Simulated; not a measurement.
# CuO2Na2Te2, PBE with spin-orbit coupling: a self-consistent calculation at fixed positions

Program: an electronic-structure code (development build), plane waves with its own PAW datasets. The cell is a known structure type with other elements put in, then strained and with its atoms displaced. It was generated, and needn't be a real material.

## Input

Lengths are in Å, energies in eV and positions fractional. Keys for the starting density, mixing and convergence are left out.

```yaml
crystal:
  lattice:
    - [0.074426, 3.83943, -0.026843]
    - [3.874841, 0.074426, 0.057005]
    - [1.847648, 2.016724, -8.252702]
  atoms:
    - { symbol: Cu, position: [0.00127, 0.981867, 0.998471], spin: 1, spin_axis: [-0.64274, 0.07244, -0.76265] }
    - { symbol: O, position: [0.476048, 0.978652, 0.009921] }
    - { symbol: O, position: [0.97404, 0.518193, 0.003996] }
    - { symbol: Na, position: [0.398175, 0.42534, 0.187417] }
    - { symbol: Na, position: [0.583515, 0.607301, 0.816506] }
    - { symbol: Te, position: [0.146416, 0.158933, 0.66899] }
    - { symbol: Te, position: [0.806997, 0.7955, 0.331772] }
kpoints:
  mp_grid: { grid: [5, 5, 2], shift: [0.0, 0.0, 0.5] }
magnetization:
  noncollinear: true
  spin_orbit: true
scf:
  occupations: { method: methfessel_paxton, width: 0.1262 }
hamiltonian:
  pseudopotentials: { kind: paw_fr }
  xc: pbe
total_charge: 1
basis:
  ecutwfc: 420
```

## Result

- Free energy: -24704.1070 eV per cell, -3529.1581 eV per atom (its zero depends on the PAW datasets)
- Energy extrapolated to zero smearing: -24704.1063 eV per cell
- Valence electrons: 80
- k-points at the start of the run: 50
- Spin: spinor wavefunctions
- Total spin moment of the cell: about (-0.2, 0.1, 0.0) μB

Electrons near each atom are the smooth valence density's integral over a sphere (radii in Å: Cu 1.40, O 0.95, Na 1.40, Te 1.40). The spheres may overlap, only waves up to 11 Å⁻¹ are summed, and the values aren't ionic charges. The spin moments are the program's own, under a smooth weight round each atom that overlaps its neighbours', so an atom can show some of a neighbour's spin and they needn't add up to the total.

| Atom | Electrons | Spin moment (x, y, z), μB |
|---|---|---|
| Cu 1 | 19.30 | -0.01, 0.01, 0.00 |
| O 2 | 5.54 | -0.07, 0.04, 0.01 |
| O 3 | 5.54 | -0.07, 0.04, 0.01 |
| Na 4 | 8.50 | 0.00, 0.00, 0.00 |
| Na 5 | 8.43 | 0.00, 0.00, 0.00 |
| Te 6 | 13.82 | -0.01, 0.01, 0.00 |
| Te 7 | 13.81 | -0.01, 0.01, 0.00 |

Long-wave Fourier components of the smooth valence density, as its integral over the cell times exp(-iG·r), in electrons:

| h k l | d, Å | Re | Im |
|---|---|---|---|
| 0 0 1 | 8.264 | 22.1 | -0.38 |
| 0 0 2 | 4.132 | 4.05 | -0.29 |
| 0 1 0 | 3.795 | 12.5 | 5.59 |
| 1 0 1 | 3.750 | 15.0 | 1.40 |
| 0 1 1 | 3.744 | 16.4 | 6.19 |
| 1 0 0 | 3.725 | 14.0 | 0.77 |
| 0 1 -1 | 3.214 | -2.60 | -0.21 |
| 1 0 2 | 3.171 | -2.27 | -2.10 |
| 1 0 -1 | 3.127 | -2.12 | -3.09 |
| 0 1 2 | 3.123 | -1.96 | -0.22 |
| 1 1 1 | 2.780 | 34.8 | 4.68 |
| 0 0 3 | 2.755 | 27.3 | -0.37 |
| 1 -1 0 | 2.674 | 34.6 | -0.80 |
| 1 1 0 | 2.643 | 1.28 | -2.94 |

This state isn't known to be the ground state.
